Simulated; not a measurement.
# F11Hf2VNa, r2SCAN: a self-consistent calculation at fixed positions

Program: an electronic-structure code (development build), plane waves with its own PAW datasets. The cell matches entry 1532199 of the Crystallography Open Database, at 1.032 times its volume per atom.

## Input

Lengths are in Å, energies in eV and positions fractional. Keys for the starting density, mixing and convergence are left out.

```yaml
crystal:
  lattice:
    - [4.600787, 3.415346, 0.0]
    - [4.600787, -3.415346, 0.0]
    - [3.439469, 0.0, -7.020827]
  atoms:
    - { symbol: F, position: [0.26589, 0.26589, 0.89111] }
    - { symbol: F, position: [0.73411, 0.73411, 0.10889] }
    - { symbol: Hf, position: [0.50282, 0.50282, 0.7662] }
    - { symbol: Hf, position: [0.49718, 0.49718, 0.2338] }
    - { symbol: V, position: [0.0, 0.0, 0.5] }
    - { symbol: F, position: [0.5, 0.5, 0.5] }
    - { symbol: F, position: [0.22143, 0.80249, 0.69197] }
    - { symbol: F, position: [0.19751, 0.77857, 0.30803] }
    - { symbol: F, position: [0.77857, 0.19751, 0.30803] }
    - { symbol: F, position: [0.80249, 0.22143, 0.69197] }
    - { symbol: F, position: [0.33117, 0.66883, 0.0] }
    - { symbol: F, position: [0.66883, 0.33117, 0.0] }
    - { symbol: Na, position: [0.0, 0.0, 0.0] }
    - { symbol: F, position: [0.25288, 0.25288, 0.35132] }
    - { symbol: F, position: [0.74712, 0.74712, 0.64868] }
kpoints:
  mp_grid: { grid: [4, 4, 3], shift: [0.5, 0.5, 0.0] }
magnetization:
  spin_polarized: false
scf:
  occupations: { method: fermi_dirac, width: 0.0813 }
  lower_state_search: "off"
hamiltonian:
  pseudopotentials: { kind: paw }
  xc: r2scan
basis:
  ecutwfc: 500
```

## Result

- Free energy: -44800.7527 eV per cell, -2986.7168 eV per atom (its zero depends on the PAW datasets)
- Energy extrapolated to zero smearing: -44800.5918 eV per cell
- Valence electrons: 151
- k-points at the start of the run: 16
- Spin: not polarised

Electrons near each atom are the smooth valence density's integral over a sphere (radii in Å: F 0.96, Hf 1.40, V 1.40, Na 1.40). The spheres may overlap, only waves up to 11 Å⁻¹ are summed, and the values aren't ionic charges.

| Atom | Electrons |
|---|---|
| F 1 | 6.77 |
| F 2 | 6.77 |
| Hf 3 | 24.27 |
| Hf 4 | 24.27 |
| V 5 | 12.02 |
| F 6 | 6.80 |
| F 7 | 6.77 |
| F 8 | 6.77 |
| F 9 | 6.77 |
| F 10 | 6.77 |
| F 11 | 6.80 |
| F 12 | 6.80 |
| Na 13 | 8.36 |
| F 14 | 6.78 |
| F 15 | 6.78 |

Long-wave Fourier components of the smooth valence density, as its integral over the cell times exp(-iG·r), in electrons:

| h k l | d, Å | Re | Im |
|---|---|---|---|
| 0 0 1 | 7.021 | 1.01 | 0.00 |
| 0 1 0 | 5.265 | -33.1 | 0.00 |
| 1 0 0 | 5.265 | -33.1 | 0.00 |
| 0 1 1 | 4.927 | -12.7 | 0.00 |
| 1 0 1 | 4.927 | -12.7 | 0.00 |
| 1 1 1 | 4.539 | 0.60 | 0.00 |
| 1 1 0 | 4.132 | 76.2 | 0.00 |
| 0 1 -1 | 3.739 | -6.65 | 0.00 |
| 1 0 -1 | 3.739 | -6.65 | 0.00 |
| 1 1 2 | 3.556 | -24.3 | 0.00 |
| 0 0 2 | 3.510 | -21.7 | 0.00 |
| 1 -1 0 | 3.415 | 55.7 | 0.00 |
| 0 1 2 | 3.392 | 58.2 | 0.00 |
| 1 0 2 | 3.392 | 58.2 | 0.00 |

This state isn't known to be the ground state.
